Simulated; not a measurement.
# Cd2C2O6, a composed functional: a self-consistent calculation at fixed positions

Program: an electronic-structure code (development build), plane waves with its own PAW datasets. The cell is a slab in vacuum. It was generated, and needn't be a real material.

## Input

Lengths are in Å, energies in eV and positions fractional. Keys for the starting density, mixing and convergence are left out.

```yaml
crystal:
  lattice:
    - [4.842576, 0.0, 0.0]
    - [-2.498726, 5.058007, 0.0]
    - [0.0, 0.0, 20.14337037]
  atoms:
    - { symbol: Cd, position: [0.205753, 0.813651, 0.52237343] }
    - { symbol: Cd, position: [0.545873, 0.424193, 0.4253535] }
    - { symbol: C, position: [0.595946, 0.524041, 0.57671539] }
    - { symbol: C, position: [0.879259, 0.136963, 0.47387851] }
    - { symbol: O, position: [0.988829, 0.669874, 0.43724977] }
    - { symbol: O, position: [0.863056, 0.51405, 0.57802494] }
    - { symbol: O, position: [0.43025, 0.590497, 0.52690321] }
    - { symbol: O, position: [0.057839, 0.215158, 0.42197506] }
    - { symbol: O, position: [0.604326, 0.160392, 0.48020168] }
    - { symbol: O, position: [0.961099, 0.049474, 0.54326136] }
kpoints:
  mp_grid: { grid: [4, 4, 1], shift: [0.0, 0.5, 0.0] }
magnetization:
  spin_polarized: false
scf:
  occupations: { method: fermi_dirac }
  lower_state_search: "off"
hamiltonian:
  pseudopotentials: { kind: paw }
  xc: { exchange: { rpw86: 0.17, rpbe: 0.83 }, correlation: lyp }
efield:
  axis: 3
  dipole_correction: true
basis:
  ecutwfc: 420
```

## Result

- Free energy: -20450.2861 eV per cell, -2045.0286 eV per atom (its zero depends on the PAW datasets)
- Energy extrapolated to zero smearing: -20450.1939 eV per cell
- Valence electrons: 84
- k-points at the start of the run: 8
- Spin: not polarised

Electrons near each atom are the smooth valence density's integral over a sphere (radii in Å: Cd 1.40, C 1.06, O 0.95). The spheres may overlap, only waves up to 11 Å⁻¹ are summed, and the values aren't ionic charges.

| Atom | Electrons |
|---|---|
| Cd 1 | 19.16 |
| Cd 2 | 19.03 |
| C 3 | 4.31 |
| C 4 | 4.73 |
| O 5 | 5.60 |
| O 6 | 5.77 |
| O 7 | 5.73 |
| O 8 | 5.87 |
| O 9 | 5.88 |
| O 10 | 5.58 |

Long-wave Fourier components of the smooth valence density, as the integral over the cell of the density times exp(-iG·r), in electrons:

| h k l | d, Å | Re | Im |
|---|---|---|---|
| 0 0 1 | 20.143 | -78.1 | -5.41 |
| 0 0 2 | 10.072 | 62.2 | 8.91 |
| 0 0 3 | 6.715 | -40.3 | -9.23 |
| 0 1 0 | 5.058 | -12.7 | 2.63 |
| 0 0 4 | 5.036 | 17.8 | 6.08 |
| 0 1 1 | 4.906 | 2.63 | 0.64 |
| 0 1 -1 | 4.906 | 17.8 | -7.68 |
| 0 1 2 | 4.520 | 10.2 | -1.68 |
| 0 1 -2 | 4.520 | -17.1 | 13.4 |
| 1 -1 0 | 4.394 | 1.42 | -19.0 |
| 1 0 0 | 4.342 | -1.25 | -2.73 |
| 1 -1 1 | 4.293 | -2.20 | 11.9 |
| 1 -1 -1 | 4.293 | 2.16 | 22.7 |
| 1 0 1 | 4.244 | 2.53 | 8.00 |

This state isn't known to be the ground state.
